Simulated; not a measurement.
# Ba2SmSbO6, r2SCAN: a self-consistent calculation at fixed positions

Program: an electronic-structure code (development build), plane waves with its own PAW datasets. The cell is a crystal's, with a point defect. It was generated, and needn't be a real material.

## Input

Lengths are in Å, energies in eV and positions fractional. Keys for the starting density, mixing and convergence are left out.

```yaml
crystal:
  lattice:
    - [-0.002706, 4.330499, 4.350781]
    - [4.302481, 0.001735, 4.346339]
    - [4.282832, 4.306408, 0.021385]
  atoms:
    - { symbol: Ba, position: [0.511746, 0.491227, 0.519788] }
    - { symbol: Sm, position: [0.272478, 0.263427, 0.232678] }
    - { symbol: Ba, position: [0.760743, 0.735801, 0.76725] }
    - { symbol: Sb, position: [0.966594, 0.025078, 0.002217] }
    - { symbol: O, position: [0.750082, 0.233181, 0.233094] }
    - { symbol: O, position: [0.244198, 0.754718, 0.231722] }
    - { symbol: O, position: [0.228602, 0.767057, 0.77905] }
    - { symbol: O, position: [0.764664, 0.210348, 0.771685] }
    - { symbol: O, position: [0.231486, 0.24877, 0.758905] }
    - { symbol: O, position: [0.752167, 0.781603, 0.227489] }
kpoints:
  mp_grid: { grid: [4, 4, 4], shift: [0.0, 0.5, 0.5] }
magnetization:
  spin_polarized: false
scf:
  occupations: { method: fermi_dirac, width: 0.0159 }
  lower_state_search: standard
hamiltonian:
  pseudopotentials: { kind: paw }
  xc: r2scan
basis:
  ecutwfc: 500
```

## Result

- Free energy: -30098.4438 eV per cell, -3009.8444 eV per atom (its zero depends on the PAW datasets)
- Energy extrapolated to zero smearing: -30098.4298 eV per cell
- Valence electrons: 87
- k-points at the start of the run: 32
- Spin: not polarised

Electrons near each atom are the smooth valence density's integral over a sphere (radii in Å: Ba 1.40, Sm 1.40, Sb 1.40, O 0.95). The spheres may overlap, only waves up to 11 Å⁻¹ are summed, and the values aren't ionic charges.

| Atom | Electrons |
|---|---|
| Ba 1 | 7.85 |
| Sm 2 | 13.38 |
| Ba 3 | 7.32 |
| Sb 4 | 13.95 |
| O 5 | 5.78 |
| O 6 | 5.60 |
| O 7 | 5.68 |
| O 8 | 5.83 |
| O 9 | 5.67 |
| O 10 | 5.73 |

Long-wave Fourier components of the smooth valence density, as its integral over the cell times exp(-iG·r), in electrons:

| h k l | d, Å | Re | Im |
|---|---|---|---|
| 1 0 0 | 4.996 | 5.76 | -2.67 |
| 1 1 1 | 4.992 | 9.42 | 7.06 |
| 0 1 0 | 4.989 | 7.26 | -7.69 |
| 0 0 1 | 4.959 | 11.3 | -5.03 |
| 1 1 0 | 4.338 | 11.0 | 4.96 |
| 1 0 1 | 4.317 | 10.6 | 4.08 |
| 0 1 1 | 4.294 | 10.8 | -1.53 |
| 2 1 1 | 3.069 | 15.0 | -1.44 |
| 1 2 1 | 3.058 | 15.6 | -0.84 |
| 1 -1 0 | 3.053 | 15.2 | 3.63 |
| 0 1 -1 | 3.051 | 15.8 | -1.10 |
| 1 0 -1 | 3.046 | 15.3 | -1.11 |
| 1 1 2 | 3.037 | 15.8 | -1.58 |
| 2 2 1 | 2.618 | 2.45 | -3.18 |

This state isn't known to be the ground state.
